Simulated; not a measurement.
# Fe3Sn3PbDyAu, r2SCAN: a self-consistent calculation at fixed positions

Program: an electronic-structure code (development build), plane waves with its own PAW datasets. The cell is a stack of two films. It was generated, and needn't be a real material.

## Input

Lengths are in Å, energies in eV and positions fractional. Keys for the starting density, mixing and convergence are left out.

```yaml
crystal:
  lattice:
    - [5.161466, 0.01417, 0.014243]
    - [-2.568462, 4.452061, 0.013166]
    - [0.02494, 0.04102, 9.004454]
  atoms:
    - { symbol: Fe, position: [0.039158, 0.921635, 0.427137] }
    - { symbol: Fe, position: [0.086656, 0.494943, 0.422428] }
    - { symbol: Fe, position: [0.564732, 0.457853, 0.418499] }
    - { symbol: Sn, position: [0.896933, 0.636289, 0.125886] }
    - { symbol: Sn, position: [0.258247, 0.301159, 0.145394] }
    - { symbol: Sn, position: [0.538296, 0.927847, 0.424026] }
    - { symbol: Pb, position: [0.952472, 0.34915, 0.931398] }
    - { symbol: Dy, position: [0.638182, 0.673155, 0.754806] }
    - { symbol: Au, position: [0.953237, 0.306041, 0.663168] }
kpoints:
  mp_grid: { grid: [4, 4, 2], shift: [0.0, 0.0, 0.5] }
magnetization:
  spin_polarized: false
scf:
  occupations: { method: gaussian, width: 0.281 }
  lower_state_search: standard
hamiltonian:
  pseudopotentials: { kind: paw }
  xc: r2scan
basis:
  ecutwfc: 500
```

## Result

- Free energy: -67263.9803 eV per cell, -7473.7756 eV per atom (its zero depends on the PAW datasets)
- Energy extrapolated to zero smearing: -67263.5440 eV per cell
- Valence electrons: 143
- k-points at the start of the run: 16
- Spin: not polarised

Electrons near each atom are the smooth valence density's integral over a sphere (radii in Å: Fe 1.40, Sn 1.40, Pb 1.40, Dy 1.40, Au 1.40). The spheres may overlap, only waves up to 11 Å⁻¹ are summed, and the values aren't ionic charges.

| Atom | Electrons |
|---|---|
| Fe 1 | 15.68 |
| Fe 2 | 16.08 |
| Fe 3 | 15.71 |
| Sn 4 | 12.45 |
| Sn 5 | 12.34 |
| Sn 6 | 12.59 |
| Pb 7 | 12.59 |
| Dy 8 | 17.76 |
| Au 9 | 18.14 |

Long-wave Fourier components of the smooth valence density, as its integral over the cell times exp(-iG·r), in electrons:

| h k l | d, Å | Re | Im |
|---|---|---|---|
| 0 0 1 | 9.004 | -32.3 | -7.63 |
| 0 0 2 | 4.502 | 10.5 | 16.8 |
| 1 0 0 | 4.478 | 24.2 | 12.7 |
| 0 1 0 | 4.459 | -34.0 | -3.60 |
| 1 -1 0 | 4.457 | 8.69 | 10.4 |
| 1 0 1 | 4.024 | -16.6 | 1.37 |
| 0 1 1 | 4.010 | -2.61 | -9.58 |
| 1 0 -1 | 3.994 | 24.7 | 0.95 |
| 1 -1 1 | 3.994 | -19.8 | -6.74 |
| 1 -1 -1 | 3.994 | 24.3 | 0.93 |
| 0 1 -1 | 3.982 | -7.27 | -3.16 |
| 1 0 2 | 3.190 | 9.56 | -19.8 |
| 0 1 2 | 3.183 | -8.03 | -1.58 |
| 1 -1 2 | 3.168 | -13.5 | -10.4 |

This state isn't known to be the ground state.
